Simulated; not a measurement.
# Cu4Sn4, PBE: a self-consistent calculation at fixed positions

Program: an electronic-structure code (development build), plane waves with its own PAW datasets. The cell is strained, with displaced atoms. It was generated, and needn't be a real material.

## Input

Lengths are in Å, energies in eV and positions fractional. Keys for the starting density, mixing and convergence are left out.

```yaml
crystal:
  lattice:
    - [4.134791, 0.024685, -5.088863]
    - [-2.078174, 3.64409, -0.026491]
    - [4.120323, -0.05793, 5.076944]
  atoms:
    - { symbol: Cu, position: [0.994335, 0.92502, 0.013242] }
    - { symbol: Cu, position: [0.492451, 0.988949, 0.50841] }
    - { symbol: Cu, position: [0.238529, 0.061437, 0.783865] }
    - { symbol: Cu, position: [0.79779, 0.088136, 0.324479] }
    - { symbol: Sn, position: [0.021433, 0.683002, 0.301442] }
    - { symbol: Sn, position: [0.55662, 0.648931, 0.805857] }
    - { symbol: Sn, position: [0.501601, 0.338559, 0.204014] }
    - { symbol: Sn, position: [0.920212, 0.346937, 0.737276] }
kpoints:
  mp_grid: { grid: [3, 5, 3], shift: [0.0, 0.0, 0.5] }
magnetization:
  spin_polarized: false
scf:
  occupations: { method: fermi_dirac }
  lower_state_search: "off"
hamiltonian:
  pseudopotentials: { kind: paw }
  xc: pbe
basis:
  ecutwfc: 420
```

## Result

- Free energy: -50596.3900 eV per cell, -6324.5487 eV per atom (its zero depends on the PAW datasets)
- Energy extrapolated to zero smearing: -50596.3504 eV per cell
- Valence electrons: 132
- k-points at the start of the run: 23
- Spin: not polarised

Electrons near each atom are the smooth valence density's integral over a sphere (radii in Å: Cu 1.40, Sn 1.40). The spheres may overlap, only waves up to 11 Å⁻¹ are summed, and the values aren't ionic charges.

| Atom | Electrons |
|---|---|
| Cu 1 | 18.90 |
| Cu 2 | 18.64 |
| Cu 3 | 18.61 |
| Cu 4 | 18.91 |
| Sn 5 | 12.36 |
| Sn 6 | 12.28 |
| Sn 7 | 12.28 |
| Sn 8 | 12.45 |

Long-wave Fourier components of the smooth valence density, as its integral over the cell times exp(-iG·r), in electrons:

| h k l | d, Å | Re | Im |
|---|---|---|---|
| 1 0 0 | 5.880 | 5.67 | 7.37 |
| 0 0 1 | 5.822 | -1.54 | 1.30 |
| 1 0 -1 | 5.082 | -0.04 | -2.66 |
| 0 1 -1 | 3.895 | -6.57 | 7.16 |
| 1 -1 0 | 3.860 | 0.90 | -12.2 |
| 0 1 0 | 3.635 | 37.8 | -5.50 |
| 1 -1 1 | 3.602 | 41.9 | -7.79 |
| 1 0 1 | 3.577 | 40.1 | -12.6 |
| 2 0 -1 | 3.075 | -1.32 | 2.74 |
| 1 0 -2 | 3.050 | 1.23 | -6.85 |
| 1 1 -1 | 2.980 | -27.9 | 15.8 |
| 0 1 -2 | 2.946 | 25.5 | 8.59 |
| 2 0 0 | 2.940 | 28.6 | 7.75 |
| 1 -1 -1 | 2.934 | 31.7 | -20.8 |

This state isn't known to be the ground state.
